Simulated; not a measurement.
# LaN, r2SCAN: a self-consistent calculation at fixed positions

Program: an electronic-structure code (development build), plane waves with its own PAW datasets. The cell is a known structure type with other elements put in, at an estimated volume, with no exact symmetry. It was generated, and needn't be a real material.

## Input

Lengths are in Å, energies in eV and positions fractional. Keys for the starting density, mixing and convergence are left out.

```yaml
crystal:
  lattice:
    - [-0.01179212, 2.42937268, 2.46340399]
    - [2.4101778, 0.00485734, 2.44675353]
    - [2.4317774, 2.43432281, -0.01674226]
  atoms:
    - { symbol: La, position: [0.042187, 0.974566, 0.006752] }
    - { symbol: "N", position: [0.491431, 0.499735, 0.509595] }
kpoints:
  mp_grid: { grid: [6, 6, 6], shift: [0.0, 0.0, 0.0] }
magnetization:
  spin_polarized: false
scf:
  occupations: { method: methfessel_paxton, width: 0.0301 }
  lower_state_search: "off"
hamiltonian:
  pseudopotentials: { kind: paw }
  xc: r2scan
basis:
  ecutwfc: 500
```

## Result

- Free energy: -6651.4091 eV per cell, -3325.7046 eV per atom (its zero depends on the PAW datasets)
- Energy extrapolated to zero smearing: -6651.4091 eV per cell
- Valence electrons: 16
- k-points at the start of the run: 112
- Spin: not polarised

Electrons near each atom are the smooth valence density's integral over a sphere (radii in Å: La 1.40, N 1.02). The spheres may overlap, only waves up to 11 Å⁻¹ are summed, and the values aren't ionic charges.

| Atom | Electrons |
|---|---|
| La 1 | 8.62 |
| N 2 | 5.02 |

Long-wave Fourier components of the smooth valence density, as its integral over the cell times exp(-iG·r), in electrons:

| h k l | d, Å | Re | Im |
|---|---|---|---|
| 0 0 1 | 2.834 | 0.29 | 0.05 |
| 1 0 0 | 2.826 | 0.15 | -1.17 |
| 1 1 1 | 2.808 | 0.21 | -0.53 |
| 0 1 0 | 2.801 | 0.20 | 0.58 |
| 1 1 0 | 2.463 | 5.70 | -0.11 |
| 1 0 1 | 2.429 | 5.45 | -0.80 |
| 0 1 1 | 2.427 | 5.54 | 0.12 |
| 1 0 -1 | 1.741 | 2.17 | 0.03 |
| 2 1 1 | 1.730 | 2.08 | -0.18 |
| 0 1 -1 | 1.730 | 2.12 | 0.22 |
| 1 1 2 | 1.720 | 2.07 | -0.21 |
| 1 2 1 | 1.717 | 2.07 | 0.00 |
| 1 -1 0 | 1.713 | 2.01 | -0.17 |
| 1 1 -1 | 1.488 | -0.89 | -0.14 |

This state isn't known to be the ground state.
